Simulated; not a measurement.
# C2B4Li4, HSE06: a self-consistent calculation at fixed positions

Program: an electronic-structure code (development build), plane waves with its own PAW datasets. The cell is strained, with displaced atoms. It was generated, and needn't be a real material.

## Input

Lengths are in Å, energies in eV and positions fractional. Keys for the starting density, mixing and convergence are left out.

```yaml
crystal:
  lattice:
    - [4.419657, 0.041079, 0.018655]
    - [0.041079, 4.190243, -0.129715]
    - [0.032027, -0.222689, 7.305137]
  atoms:
    - { symbol: C, position: [0.97041, 0.48719, 0.201676] }
    - { symbol: C, position: [0.441007, 0.998873, 0.772558] }
    - { symbol: B, position: [0.25491, 0.503321, 0.035369] }
    - { symbol: B, position: [0.506208, 0.765255, 0.958703] }
    - { symbol: B, position: [0.782374, 0.504084, 0.032586] }
    - { symbol: B, position: [0.472664, 0.261464, 0.950889] }
    - { symbol: Li, position: [0.955349, 0.990959, 0.479664] }
    - { symbol: Li, position: [0.494707, 0.541877, 0.517528] }
    - { symbol: Li, position: [0.461769, 0.975742, 0.187627] }
    - { symbol: Li, position: [0.008768, 0.497255, 0.784054] }
kpoints:
  mp_grid: { grid: [2, 3, 2], shift: [0, 0, 0] }
magnetization:
  spin_polarized: false
scf:
  occupations: { method: fermi_dirac }
hamiltonian:
  pseudopotentials: { kind: paw }
  xc: hse06
basis:
  ecutwfc: 420
```

## Result

The hybrid ran on the mesh above. Its free energy and density were then corrected to a 4×4×3 mesh, by adding the change that a PBE run showed between the two meshes.

- Free energy: -1937.3659 eV per cell, -193.7366 eV per atom (its zero depends on the PAW datasets)
- Valence electrons: 32
- k-points at the start of the run: 8
- Spin: not polarised

Electrons near each atom are the smooth valence density's integral over a sphere (radii in Å: C 1.06, B 1.15, Li 1.40). The spheres may overlap, only waves up to 11 Å⁻¹ are summed, and the values aren't ionic charges.

| Atom | Electrons |
|---|---|
| C 1 | 3.70 |
| C 2 | 3.55 |
| B 3 | 3.43 |
| B 4 | 3.21 |
| B 5 | 3.40 |
| B 6 | 3.45 |
| Li 7 | 2.37 |
| Li 8 | 2.35 |
| Li 9 | 3.05 |
| Li 10 | 2.81 |

Long-wave Fourier components of the smooth valence density, as its integral over the cell times exp(-iG·r), in electrons:

| h k l | d, Å | Re | Im |
|---|---|---|---|
| 0 0 1 | 7.295 | 8.36 | 0.60 |
| 1 0 0 | 4.419 | -3.65 | -1.03 |
| 0 1 0 | 4.184 | -3.87 | 0.87 |
| 1 0 1 | 3.796 | -1.68 | -4.17 |
| 1 0 -1 | 3.764 | -4.37 | 2.13 |
| 0 1 -1 | 3.730 | -3.84 | -2.54 |
| 0 0 2 | 3.647 | 1.78 | -1.04 |
| 0 1 1 | 3.537 | -3.37 | 1.44 |
| 1 1 0 | 3.068 | -5.16 | -1.91 |
| 1 -1 0 | 3.009 | -4.53 | -0.09 |
| 1 1 -1 | 2.868 | -5.32 | -0.42 |
| 0 1 -2 | 2.837 | -2.46 | -0.72 |
| 1 -1 1 | 2.833 | -4.82 | -0.92 |
| 1 0 2 | 2.826 | -2.19 | 1.00 |

This state isn't known to be the ground state.
